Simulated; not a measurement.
# Ti2S4Li2, LDA: a self-consistent calculation at fixed positions

Program: an electronic-structure code (development build), plane waves with its own PAW datasets. The cell matches entry 1529788 of the Crystallography Open Database, at 0.969 times its volume per atom.

## Input

Lengths are in Å, energies in eV and positions fractional. Keys for the starting density, mixing and convergence are left out.

```yaml
crystal:
  lattice:
    - [3.42289162, 0.0, 0.0]
    - [-1.71144581, 2.96430924, 0.0]
    - [0.0, 0.0, 12.24660945]
  atoms:
    - { symbol: Ti, position: [0.0, 0.0, 0.0] }
    - { symbol: Ti, position: [0.0, 0.0, 0.5] }
    - { symbol: S, position: [0.33333, 0.66667, 0.119] }
    - { symbol: S, position: [0.33333, 0.66667, 0.619] }
    - { symbol: S, position: [0.66667, 0.33333, 0.381] }
    - { symbol: S, position: [0.66667, 0.33333, 0.881] }
    - { symbol: Li, position: [0.0, 0.0, 0.25] }
    - { symbol: Li, position: [0.0, 0.0, 0.75] }
kpoints:
  mp_grid: { grid: [6, 6, 2], shift: [0.0, 0.0, 0.0] }
magnetization:
  spin_polarized: false
scf:
  occupations: { method: fermi_dirac }
hamiltonian:
  pseudopotentials: { kind: paw }
  xc: lda
basis:
  ecutwfc: 420
```

## Result

- Free energy: -8794.4523 eV per cell, -1099.3065 eV per atom (its zero depends on the PAW datasets)
- Energy extrapolated to zero smearing: -8794.3766 eV per cell
- Valence electrons: 54
- k-points at the start of the run: 14
- Spin: not polarised

Electrons near each atom are the smooth valence density's integral over a sphere (radii in Å: Ti 1.40, S 1.32, Li 1.40). The spheres may overlap, only waves up to 11 Å⁻¹ are summed, and the values aren't ionic charges.

| Atom | Electrons |
|---|---|
| Ti 1 | 11.11 |
| Ti 2 | 11.11 |
| S 3 | 5.46 |
| S 4 | 5.46 |
| S 5 | 5.46 |
| S 6 | 5.46 |
| Li 7 | 2.89 |
| Li 8 | 2.89 |

Long-wave Fourier components of the smooth valence density, as its integral over the cell times exp(-iG·r), in electrons:

| h k l | d, Å | Re | Im |
|---|---|---|---|
| 0 0 2 | 6.123 | 17.2 | 0.00 |
| 0 0 4 | 3.062 | 7.54 | 0.00 |
| 0 1 0 | 2.964 | 12.9 | 0.00 |
| 1 0 0 | 2.964 | 12.9 | 0.00 |
| 1 -1 0 | 2.964 | 12.9 | 0.00 |
| 0 1 2 | 2.668 | 16.6 | 0.00 |
| 0 1 -2 | 2.668 | 2.11 | 0.00 |
| 1 0 2 | 2.668 | 2.11 | 0.00 |
| 1 0 -2 | 2.668 | 16.6 | 0.00 |
| 1 -1 2 | 2.668 | 16.6 | 0.00 |
| 1 -1 -2 | 2.668 | 2.11 | 0.00 |
| 0 1 4 | 2.130 | 16.1 | 0.00 |
| 0 1 -4 | 2.130 | 14.9 | 0.00 |
| 1 0 4 | 2.130 | 14.9 | 0.00 |

This state isn't known to be the ground state.
